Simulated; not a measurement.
# Si2AgB4N4, a composed functional: a self-consistent calculation at fixed positions

Program: an electronic-structure code (development build), plane waves with its own PAW datasets. The cell is a stack of two films. It was generated, and needn't be a real material.

## Input

Lengths are in Å, energies in eV and positions fractional. Keys for the starting density, mixing and convergence are left out.

```yaml
crystal:
  lattice:
    - [5.173214, 0.051383, -0.098783]
    - [0.027445, 2.711735, -0.018105]
    - [-0.149841, -0.051417, 7.880308]
  atoms:
    - { symbol: Si, position: [0.795868, 0.917132, 0.339307] }
    - { symbol: Si, position: [0.221092, 0.903687, 0.34604] }
    - { symbol: Ag, position: [0.509176, 0.408197, 0.117294] }
    - { symbol: B, position: [0.483857, 0.845269, 0.641412] }
    - { symbol: B, position: [0.495826, 0.339416, 0.872536] }
    - { symbol: B, position: [0.003844, 0.341411, 0.568539] }
    - { symbol: B, position: [0.004407, 0.825138, 0.803063] }
    - { symbol: "N", position: [0.858064, 0.845049, 0.648058] }
    - { symbol: "N", position: [0.872207, 0.357545, 0.882142] }
    - { symbol: "N", position: [0.355601, 0.34222, 0.574617] }
    - { symbol: "N", position: [0.37203, 0.854412, 0.793868] }
kpoints:
  mp_grid: { grid: [4, 7, 3], shift: [0.0, 0.5, 0.0] }
magnetization:
  spin_polarized: false
scf:
  occupations: { method: fermi_dirac, width: 0.0145 }
  lower_state_search: "off"
hamiltonian:
  pseudopotentials: { kind: paw }
  xc: { exchange: r2scan, correlation: pbesol }
basis:
  ecutwfc: 500
```

## Result

- Free energy: -11061.1301 eV per cell, -1005.5573 eV per atom (its zero depends on the PAW datasets)
- Energy extrapolated to zero smearing: -11061.1292 eV per cell
- Valence electrons: 59
- k-points at the start of the run: 43
- Spin: not polarised

Electrons near each atom are the smooth valence density's integral over a sphere (radii in Å: Si 1.40, Ag 1.40, B 1.15, N 1.02). The spheres may overlap, only waves up to 11 Å⁻¹ are summed, and the values aren't ionic charges.

| Atom | Electrons |
|---|---|
| Si 1 | 3.50 |
| Si 2 | 3.47 |
| Ag 3 | 18.43 |
| B 4 | 4.23 |
| B 5 | 3.41 |
| B 6 | 3.13 |
| B 7 | 3.84 |
| N 8 | 5.30 |
| N 9 | 4.93 |
| N 10 | 5.17 |
| N 11 | 5.47 |

Long-wave Fourier components of the smooth valence density, as its integral over the cell times exp(-iG·r), in electrons:

| h k l | d, Å | Re | Im |
|---|---|---|---|
| 0 0 1 | 7.875 | 6.03 | 3.60 |
| 1 0 0 | 5.170 | -14.9 | 0.54 |
| 1 0 -1 | 4.399 | -11.7 | -6.05 |
| 1 0 1 | 4.248 | -10.4 | 12.5 |
| 0 0 2 | 3.938 | -2.42 | -12.3 |
| 1 0 -2 | 3.191 | -0.71 | -14.1 |
| 1 0 2 | 3.077 | -1.06 | 13.9 |
| 0 1 0 | 2.711 | -8.65 | -5.69 |
| 0 0 3 | 2.625 | -7.89 | -3.49 |
| 2 0 0 | 2.585 | 12.5 | 11.2 |
| 0 1 -1 | 2.574 | -2.20 | -12.0 |
| 0 1 1 | 2.554 | -13.5 | 1.71 |
| 2 0 -1 | 2.484 | 18.0 | 2.76 |
| 2 0 1 | 2.429 | -0.56 | -7.35 |

This state isn't known to be the ground state.
